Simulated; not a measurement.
# FeSnRu2, HSE06: a self-consistent calculation at fixed positions

Program: an electronic-structure code (development build), plane waves with its own PAW datasets. The cell is strained, with displaced atoms. It was generated, and needn't be a real material.

## Input

Lengths are in Å, energies in eV and positions fractional. Keys for the starting density, mixing and convergence are left out.

```yaml
crystal:
  lattice:
    - [-0.011148, 2.871182, 3.084335]
    - [3.068481, 0.005008, 3.068179]
    - [3.028086, 2.814631, 0.045404]
  atoms:
    - { symbol: Fe, position: [0.012472, 0.031192, 0.966659], spin: 4.0 }
    - { symbol: Sn, position: [0.471046, 0.523213, 0.544649], spin: 0.0 }
    - { symbol: Ru, position: [0.202233, 0.270992, 0.245881], spin: 2.0 }
    - { symbol: Ru, position: [0.714963, 0.728695, 0.804708], spin: 2.0 }
kpoints:
  mp_grid: { grid: [3, 3, 3], shift: [0, 0, 0] }
magnetization:
  spin_polarized: true
scf:
  occupations: { method: fermi_dirac, width: 0.0501 }
hamiltonian:
  pseudopotentials: { kind: paw }
  xc: hse06
basis:
  ecutwfc: 420
```

## Result

The hybrid ran on the mesh above. Its free energy and density were then corrected to a 5×5×5 mesh, by adding the change that a PBE run showed between the two meshes.

- Free energy: -22267.5913 eV per cell, -5566.8978 eV per atom (its zero depends on the PAW datasets)
- Valence electrons: 62
- k-points at the start of the run: 14
- Spin: collinear
- Total spin moment of the cell: about 4.2 μB

Electrons near each atom are the smooth valence density's integral over a sphere (radii in Å: Fe 1.40, Sn 1.40, Ru 1.40). The spheres may overlap, only waves up to 11 Å⁻¹ are summed, and the values aren't ionic charges. The spin moments are the program's own, from other spheres that don't overlap.

| Atom | Electrons | Spin moment, μB |
|---|---|---|
| Fe 1 | 15.99 | 3.39 |
| Sn 2 | 13.06 | -0.01 |
| Ru 3 | 15.73 | 0.51 |
| Ru 4 | 15.71 | 0.50 |

Long-wave Fourier components of the smooth valence density, as the integral over the cell of the density times exp(-iG·r), in electrons:

| h k l | d, Å | Re | Im |
|---|---|---|---|
| 1 0 0 | 3.472 | 4.03 | -2.40 |
| 1 1 1 | 3.452 | 1.34 | 1.20 |
| 0 1 0 | 3.444 | 0.04 | -1.07 |
| 0 0 1 | 3.382 | 7.13 | 4.38 |
| 0 1 1 | 3.053 | -0.51 | -0.18 |
| 1 1 0 | 3.053 | 0.31 | -7.96 |
| 1 0 1 | 2.840 | 0.77 | -1.16 |
| 1 2 1 | 2.170 | 27.1 | -3.17 |
| 1 0 -1 | 2.148 | 25.4 | 5.21 |
| 2 1 1 | 2.101 | 25.8 | 2.79 |
| 1 -1 0 | 2.098 | 25.8 | 5.95 |
| 1 1 2 | 2.061 | 24.8 | -2.12 |
| 0 1 -1 | 2.058 | 24.5 | -0.84 |
| 2 2 1 | 1.841 | 2.67 | -1.63 |

This state isn't known to be the ground state. The atoms' spin moments are those before the correction to the finer mesh.
